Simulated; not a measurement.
# O8Nd4AuTb, a composed functional: a self-consistent calculation at fixed positions

Program: an electronic-structure code (development build), plane waves with its own PAW datasets. The cell is a known structure type with other elements put in, at an estimated volume. It was generated, and needn't be a real material.

## Input

Lengths are in Å, energies in eV and positions fractional. Keys for the starting density, mixing and convergence are left out.

```yaml
crystal:
  lattice:
    - [-5.882846, 0.0, 0.0]
    - [0.0, -5.876624, 0.0]
    - [0.0, 2.938312, 6.357061]
  atoms:
    - { symbol: O, position: [0.747, 0.7532, 0.0] }
    - { symbol: O, position: [0.253, 0.2468, 0.0] }
    - { symbol: O, position: [0.747, 0.2468, 0.0] }
    - { symbol: O, position: [0.253, 0.7532, 0.0] }
    - { symbol: Nd, position: [0.0, 0.14907, 0.29814] }
    - { symbol: Nd, position: [0.0, 0.85093, 0.70186] }
    - { symbol: Nd, position: [0.5, 0.35036, 0.70072] }
    - { symbol: Nd, position: [0.5, 0.64964, 0.29928] }
    - { symbol: Au, position: [0.5, 0.0, 0.0] }
    - { symbol: O, position: [0.7508, 0.0, 0.5] }
    - { symbol: O, position: [0.2492, 0.5, 0.5] }
    - { symbol: O, position: [0.2492, 0.0, 0.5] }
    - { symbol: O, position: [0.7508, 0.5, 0.5] }
    - { symbol: Tb, position: [0.0, 0.5, 0.0] }
kpoints:
  mp_grid: { grid: [3, 4, 3], shift: [0.0, 0.5, 0.0] }
magnetization:
  spin_polarized: false
scf:
  occupations: { method: gaussian, width: 0.0321 }
  lower_state_search: "off"
hamiltonian:
  pseudopotentials: { kind: paw }
  xc: { exchange: rpw86, correlation: lda }
basis:
  ecutwfc: 420
```

## Result

- Free energy: -57897.9348 eV per cell, -4135.5668 eV per atom (its zero depends on the PAW datasets)
- Energy extrapolated to zero smearing: -57897.9064 eV per cell
- Valence electrons: 142
- k-points at the start of the run: 12
- Spin: not polarised

Electrons near each atom are the smooth valence density's integral over a sphere (radii in Å: O 0.95, Nd 1.40, Au 1.40, Tb 1.40). The spheres may overlap, only waves up to 11 Å⁻¹ are summed, and the values aren't ionic charges.

| Atom | Electrons |
|---|---|
| O 1 | 5.74 |
| O 2 | 5.74 |
| O 3 | 5.74 |
| O 4 | 5.74 |
| Nd 5 | 11.49 |
| Nd 6 | 11.49 |
| Nd 7 | 11.48 |
| Nd 8 | 11.48 |
| Au 9 | 18.15 |
| O 10 | 5.68 |
| O 11 | 5.68 |
| O 12 | 5.68 |
| O 13 | 5.68 |
| Tb 14 | 17.40 |

Long-wave Fourier components of the smooth valence density, as its integral over the cell times exp(-iG·r), in electrons:

| h k l | d, Å | Re | Im |
|---|---|---|---|
| 0 0 1 | 6.357 | 19.4 | 0.00 |
| 1 0 0 | 5.883 | -0.59 | 0.00 |
| 0 1 0 | 5.334 | 0.79 | 0.00 |
| 0 1 -1 | 5.334 | 0.79 | 0.00 |
| 1 0 1 | 4.318 | -0.56 | 0.00 |
| 1 0 -1 | 4.318 | -0.56 | 0.00 |
| 1 1 0 | 3.952 | -7.37 | 0.00 |
| 1 1 -1 | 3.952 | -7.38 | 0.00 |
| 1 -1 0 | 3.952 | -7.37 | 0.00 |
| 1 -1 1 | 3.952 | -7.38 | 0.00 |
| 0 1 1 | 3.437 | 0.34 | 0.00 |
| 0 1 -2 | 3.437 | 0.33 | 0.00 |
| 0 0 2 | 3.179 | 39.2 | 0.00 |
| 1 1 1 | 2.968 | -47.9 | 0.00 |

This state isn't known to be the ground state.
